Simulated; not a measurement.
# Te4S2Ge, r2SCAN: a self-consistent calculation at fixed positions

Program: an electronic-structure code (development build), plane waves with its own PAW datasets. The cell is a known structure type with other elements put in, at an estimated volume. It was generated, and needn't be a real material.

## Input

Lengths are in Å, energies in eV and positions fractional. Keys for the starting density, mixing and convergence are left out.

```yaml
crystal:
  lattice:
    - [4.122445, 0.0, 0.0]
    - [-2.061222, 3.570143, 0.0]
    - [-2.061222, 1.190048, 12.58566]
  atoms:
    - { symbol: Te, position: [0.289, 0.711, 0.867] }
    - { symbol: Te, position: [0.711, 0.289, 0.133] }
    - { symbol: S, position: [0.425, 0.575, 0.275] }
    - { symbol: S, position: [0.575, 0.425, 0.725] }
    - { symbol: Ge, position: [0.0, 0.0, 0.0] }
    - { symbol: Te, position: [0.136, 0.864, 0.408] }
    - { symbol: Te, position: [0.864, 0.136, 0.592] }
kpoints:
  mp_grid: { grid: [5, 5, 2], shift: [0.5, 0.5, 0.5] }
magnetization:
  spin_polarized: false
scf:
  occupations: { method: methfessel_paxton, width: 0.0534 }
  lower_state_search: "off"
hamiltonian:
  pseudopotentials: { kind: paw }
  xc: r2scan
basis:
  ecutwfc: 500
```

## Result

- Free energy: -34092.0154 eV per cell, -4870.2879 eV per atom (its zero depends on the PAW datasets)
- Energy extrapolated to zero smearing: -34092.0160 eV per cell
- Valence electrons: 90
- k-points at the start of the run: 15
- Spin: not polarised

Electrons near each atom are the smooth valence density's integral over a sphere (radii in Å: Te 1.40, S 1.32, Ge 1.40). The spheres may overlap, only waves up to 11 Å⁻¹ are summed, and the values aren't ionic charges.

| Atom | Electrons |
|---|---|
| Te 1 | 13.96 |
| Te 2 | 13.96 |
| S 3 | 5.08 |
| S 4 | 5.08 |
| Ge 5 | 12.72 |
| Te 6 | 13.86 |
| Te 7 | 13.86 |

Long-wave Fourier components of the smooth valence density, as its integral over the cell times exp(-iG·r), in electrons:

| h k l | d, Å | Re | Im |
|---|---|---|---|
| 0 0 1 | 12.586 | 6.69 | 0.00 |
| 0 0 2 | 6.293 | 11.6 | 0.00 |
| 0 0 3 | 4.195 | -0.45 | 0.00 |
| 0 1 0 | 3.554 | 13.4 | 0.00 |
| 1 0 0 | 3.554 | 13.4 | 0.00 |
| 1 -1 -1 | 3.554 | 13.4 | 0.00 |
| 0 1 1 | 3.508 | -7.31 | 0.00 |
| 1 0 -1 | 3.508 | -7.31 | 0.00 |
| 1 -1 0 | 3.508 | -7.30 | 0.00 |
| 0 1 -1 | 3.339 | 0.13 | 0.00 |
| 1 0 1 | 3.339 | 0.13 | 0.00 |
| 1 -1 -2 | 3.339 | 0.14 | 0.00 |
| 1 0 -2 | 3.228 | -13.0 | 0.00 |
| 1 -1 1 | 3.228 | -13.0 | 0.00 |

This state isn't known to be the ground state.
